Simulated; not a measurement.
# RbH, a composed functional: a self-consistent calculation at fixed positions

Program: an electronic-structure code (development build), plane waves with its own PAW datasets. The cell matches entry 9008709 of the Crystallography Open Database, at 0.985 times its volume per atom.

## Input

Lengths are in Å, energies in eV and positions fractional. Keys for the starting density, mixing and convergence are left out.

```yaml
crystal:
  lattice:
    - [0.0, 3.003314, 3.003314]
    - [3.003314, 0.0, 3.003314]
    - [3.003314, 3.003314, 0.0]
  atoms:
    - { symbol: Rb, position: [0.0, 0.0, 0.0] }
    - { symbol: H, position: [0.5, 0.5, 0.5] }
kpoints:
  mp_grid: { grid: [3, 3, 3], shift: [0, 0, 0] }
magnetization:
  spin_polarized: false
scf:
  occupations: { method: fermi_dirac }
hamiltonian:
  pseudopotentials: { kind: paw }
  xc:
    exchange: pbe
    correlation: pbe
    exx: { coeff: 0.421, omega: 0.219 }
basis:
  ecutwfc: 420
```

## Result

The hybrid ran on the mesh above. Its free energy and density were then corrected to a 5×5×5 mesh, by adding the change that a PBE run showed between the two meshes.

- Free energy: -3287.8241 eV per cell, -1643.9120 eV per atom (its zero depends on the PAW datasets)
- Valence electrons: 10
- k-points at the start of the run: 4
- Spin: not polarised

Electrons near each atom are the smooth valence density's integral over a sphere (radii in Å: Rb 1.40, H 0.66). The spheres may overlap, only waves up to 11 Å⁻¹ are summed, and the values aren't ionic charges.

| Atom | Electrons |
|---|---|
| Rb 1 | 7.46 |
| H 2 | 0.60 |

Long-wave Fourier components of the smooth valence density, as its integral over the cell times exp(-iG·r), in electrons:

| h k l | d, Å | Re | Im |
|---|---|---|---|
| 0 0 1 | 3.468 | 3.96 | 0.00 |
| 0 1 0 | 3.468 | 3.96 | 0.00 |
| 1 0 0 | 3.468 | 3.96 | 0.00 |
| 1 1 1 | 3.468 | 3.96 | 0.00 |
| 0 1 1 | 3.003 | 5.08 | 0.00 |
| 1 0 1 | 3.003 | 5.08 | 0.00 |
| 1 1 0 | 3.003 | 5.08 | 0.00 |
| 0 1 -1 | 2.124 | 2.67 | 0.00 |
| 1 0 -1 | 2.124 | 2.67 | 0.00 |
| 1 1 2 | 2.124 | 2.67 | 0.00 |
| 1 2 1 | 2.124 | 2.67 | 0.00 |
| 1 -1 0 | 2.124 | 2.67 | 0.00 |
| 2 1 1 | 2.124 | 2.67 | 0.00 |
| 0 1 2 | 1.811 | 0.95 | 0.00 |

This state isn't known to be the ground state.
